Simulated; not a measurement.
# O3CoNd, PBE: a self-consistent calculation at fixed positions

Program: an electronic-structure code (development build), plane waves with its own PAW datasets. The cell is strained, with displaced atoms. It was generated, and needn't be a real material.

## Input

Lengths are in Å, energies in eV and positions fractional. Keys for the starting density, mixing and convergence are left out.

```yaml
crystal:
  lattice:
    - [3.840869, 0.017401, -0.012019]
    - [0.017401, 3.85726, -0.052638]
    - [-0.012019, -0.052638, 3.775258]
  atoms:
    - { symbol: O, position: [0.497803, 0.466318, 0.978882] }
    - { symbol: O, position: [0.000358, 0.461728, 0.445677] }
    - { symbol: O, position: [0.515938, 0.995653, 0.502562] }
    - { symbol: Co, position: [0.450534, 0.49475, 0.516555] }
    - { symbol: Nd, position: [0.974007, 0.99819, 0.00841] }
kpoints:
  mp_grid: { grid: [5, 5, 5], shift: [0.5, 0.0, 0.0] }
magnetization:
  spin_polarized: false
scf:
  occupations: { method: fermi_dirac }
  lower_state_search: "off"
hamiltonian:
  pseudopotentials: { kind: paw }
  xc: pbe
basis:
  ecutwfc: 420
```

## Result

- Free energy: -14160.4754 eV per cell, -2832.0951 eV per atom (its zero depends on the PAW datasets)
- Energy extrapolated to zero smearing: -14160.1684 eV per cell
- Valence electrons: 49
- k-points at the start of the run: 63
- Spin: not polarised

Electrons near each atom are the smooth valence density's integral over a sphere (radii in Å: O 0.95, Co 1.39, Nd 1.40). The spheres may overlap, only waves up to 11 Å⁻¹ are summed, and the values aren't ionic charges.

| Atom | Electrons |
|---|---|
| O 1 | 5.71 |
| O 2 | 5.71 |
| O 3 | 5.66 |
| Co 4 | 18.11 |
| Nd 5 | 11.40 |

Long-wave Fourier components of the smooth valence density, as the integral over the cell of the density times exp(-iG·r), in electrons:

| h k l | d, Å | Re | Im |
|---|---|---|---|
| 0 1 0 | 3.856 | -10.2 | -2.51 |
| 1 0 0 | 3.841 | -9.89 | -2.42 |
| 0 0 1 | 3.774 | -10.1 | 0.03 |
| 0 1 -1 | 2.735 | 13.3 | 1.05 |
| 1 1 0 | 2.733 | 12.7 | 5.27 |
| 1 -1 0 | 2.709 | 12.9 | 4.87 |
| 1 0 -1 | 2.700 | 12.4 | 7.58 |
| 1 0 1 | 2.684 | 13.2 | 0.56 |
| 0 1 1 | 2.661 | 12.6 | -0.26 |
| 1 1 -1 | 2.239 | 4.98 | -3.89 |
| 1 -1 1 | 2.217 | 4.01 | -1.81 |
| 1 1 1 | 2.189 | 3.24 | 0.78 |
| 1 -1 -1 | 2.185 | 3.67 | -6.44 |
| 0 2 0 | 1.928 | 20.0 | 3.30 |

This state isn't known to be the ground state. Spin polarisation was switched off, and a magnetic state may lie much lower.
